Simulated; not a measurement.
# NiO3Y, PBE +U: a self-consistent calculation at fixed positions

Program: an electronic-structure code (development build), plane waves with its own PAW datasets. The cell is a known structure type with other elements put in, at an estimated volume. It was generated, and needn't be a real material.

## Input

Lengths are in Å, energies in eV and positions fractional. Keys for the starting density, mixing and convergence are left out.

```yaml
crystal:
  lattice:
    - [3.93415874, 0.0, 0.0]
    - [0.0, 3.93415874, 0.0]
    - [0.0, 0.0, 3.93415874]
  atoms:
    - { symbol: Ni, position: [0.0, 0.0, 0.0], spin: 3.0 }
    - { symbol: O, position: [0.5, 0.0, 0.0] }
    - { symbol: O, position: [0.0, 0.5, 0.0] }
    - { symbol: O, position: [0.0, 0.0, 0.5] }
    - { symbol: "Y", position: [0.5, 0.5, 0.5] }
kpoints:
  mp_grid: { grid: [5, 5, 5], shift: [0.0, 0.0, 0.0] }
magnetization:
  spin_polarized: true
scf:
  occupations: { method: fermi_dirac, width: 0.0139 }
hamiltonian:
  pseudopotentials: { kind: paw }
  xc: pbe
  hubbard:
    projectors: all-electron-ortho-atomic
    sites: [{ species: Ni, l: d, u_eff: 6.61 }]
basis:
  ecutwfc: 420
```

## Result

- Free energy: -11390.2074 eV per cell, -2278.0415 eV per atom (its zero depends on the PAW datasets)
- Energy extrapolated to zero smearing: -11390.2070 eV per cell
- Valence electrons: 47
- k-points at the start of the run: 10
- Spin: collinear
- Total spin moment of the cell: about 1.0 μB

Electrons near each atom are the smooth valence density's integral over a sphere (radii in Å: Ni 1.38, O 0.95, Y 1.40). The spheres may overlap, only waves up to 11 Å⁻¹ are summed, and the values aren't ionic charges. The spin moments are the program's own, from other spheres that don't overlap.

| Atom | Electrons | Spin moment, μB |
|---|---|---|
| Ni 1 | 18.20 | 1.40 |
| O 2 | 5.61 | -0.15 |
| O 3 | 5.61 | -0.15 |
| O 4 | 5.61 | -0.15 |
| Y 5 | 8.49 | 0.01 |

Eigenvalues of the Hubbard occupation matrices (spin up; spin down):

- Ni 1 3d: 0.91 0.91 1.00 1.00 1.00; 0.18 0.18 1.00 1.00 1.00

Long-wave Fourier components of the smooth valence density, as the integral over the cell of the density times exp(-iG·r), in electrons:

| h k l | d, Å | Re | Im |
|---|---|---|---|
| 0 0 1 | 3.934 | 13.4 | 0.00 |
| 0 1 0 | 3.934 | 13.4 | 0.00 |
| 1 0 0 | 3.934 | 13.4 | 0.00 |
| 0 1 1 | 2.782 | 13.3 | 0.00 |
| 0 1 -1 | 2.782 | 13.3 | 0.00 |
| 1 0 1 | 2.782 | 13.3 | 0.00 |
| 1 0 -1 | 2.782 | 13.3 | 0.00 |
| 1 1 0 | 2.782 | 13.3 | 0.00 |
| 1 -1 0 | 2.782 | 13.3 | 0.00 |
| 1 1 1 | 2.271 | -2.67 | 0.00 |
| 1 1 -1 | 2.271 | -2.67 | 0.00 |
| 1 -1 1 | 2.271 | -2.67 | 0.00 |
| 1 -1 -1 | 2.271 | -2.67 | 0.00 |
| 0 0 2 | 1.967 | 21.7 | 0.00 |

This state isn't known to be the ground state.
